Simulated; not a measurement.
# WPt2, PBEsol +U with spin-orbit coupling: a self-consistent calculation at fixed positions

Program: an electronic-structure code (development build), plane waves with its own PAW datasets. The cell is a known structure type with other elements put in, then strained and with its atoms displaced. It was generated, and needn't be a real material.

## Input

Lengths are in Å, energies in eV and positions fractional. Keys for the starting density, mixing and convergence are left out.

```yaml
crystal:
  lattice:
    - [0.031571, 0.028173, 3.74709]
    - [2.680279, -0.001414, 0.02216]
    - [1.322235, 4.043684, -1.832824]
  atoms:
    - { symbol: W, position: [0.016209, 0.044625, 0.007521] }
    - { symbol: Pt, position: [0.383877, 0.645923, 0.680184] }
    - { symbol: Pt, position: [0.647755, 0.340924, 0.332283] }
kpoints:
  mp_grid: { grid: [5, 7, 5], shift: [0.5, 0.5, 0.5] }
magnetization:
  noncollinear: true
  spin_orbit: true
scf:
  occupations: { method: fermi_dirac }
hamiltonian:
  pseudopotentials: { kind: paw_fr }
  xc: pbesol
  hubbard:
    projectors: all-electron-ortho-atomic
    sites: [{ species: W, l: d, u: 8.54, j: 0.69 }]
basis:
  ecutwfc: 420
```

## Result

- Free energy: -35107.0315 eV per cell, -11702.3438 eV per atom (its zero depends on the PAW datasets)
- Energy extrapolated to zero smearing: -35107.0115 eV per cell
- Valence electrons: 50
- k-points at the start of the run: 88
- Spin: spinor wavefunctions, with every site's spin moment under 0.01 μB

Electrons near each atom are the smooth valence density's integral over a sphere (radii in Å: W 1.40, Pt 1.40). The spheres may overlap, only waves up to 11 Å⁻¹ are summed, and the values aren't ionic charges.

| Atom | Electrons |
|---|---|
| W 1 | 12.97 |
| Pt 2 | 17.66 |
| Pt 3 | 17.66 |

Eigenvalues of the Hubbard occupation matrices (spin and orbital together):

- W 1 5d: 0.25 0.25 0.34 0.34 0.46 0.46 0.67 0.67 0.82 0.82

Long-wave Fourier components of the smooth valence density, as its integral over the cell times exp(-iG·r), in electrons:

| h k l | d, Å | Re | Im |
|---|---|---|---|
| 0 0 1 | 4.058 | -2.71 | 0.03 |
| 1 0 0 | 3.421 | -7.88 | 0.76 |
| 1 0 -1 | 3.382 | 0.10 | 0.04 |
| 0 1 0 | 2.546 | -4.77 | -2.09 |
| 0 1 1 | 2.544 | -2.80 | -1.94 |
| 1 0 1 | 2.209 | 18.9 | -2.69 |
| 1 1 0 | 2.197 | 19.0 | -2.58 |
| 1 0 -2 | 2.178 | 19.2 | -0.34 |
| 1 -1 -1 | 2.163 | 18.3 | -0.41 |
| 0 0 2 | 2.029 | -3.52 | 0.21 |
| 1 1 1 | 1.938 | -0.76 | -1.11 |
| 1 1 -1 | 1.926 | -3.37 | -1.06 |
| 1 -1 0 | 1.916 | 1.00 | 0.98 |
| 0 1 -1 | 1.905 | 14.8 | 0.12 |

A later search on this cell and these settings reached a lower state, so the state above isn't the ground state.
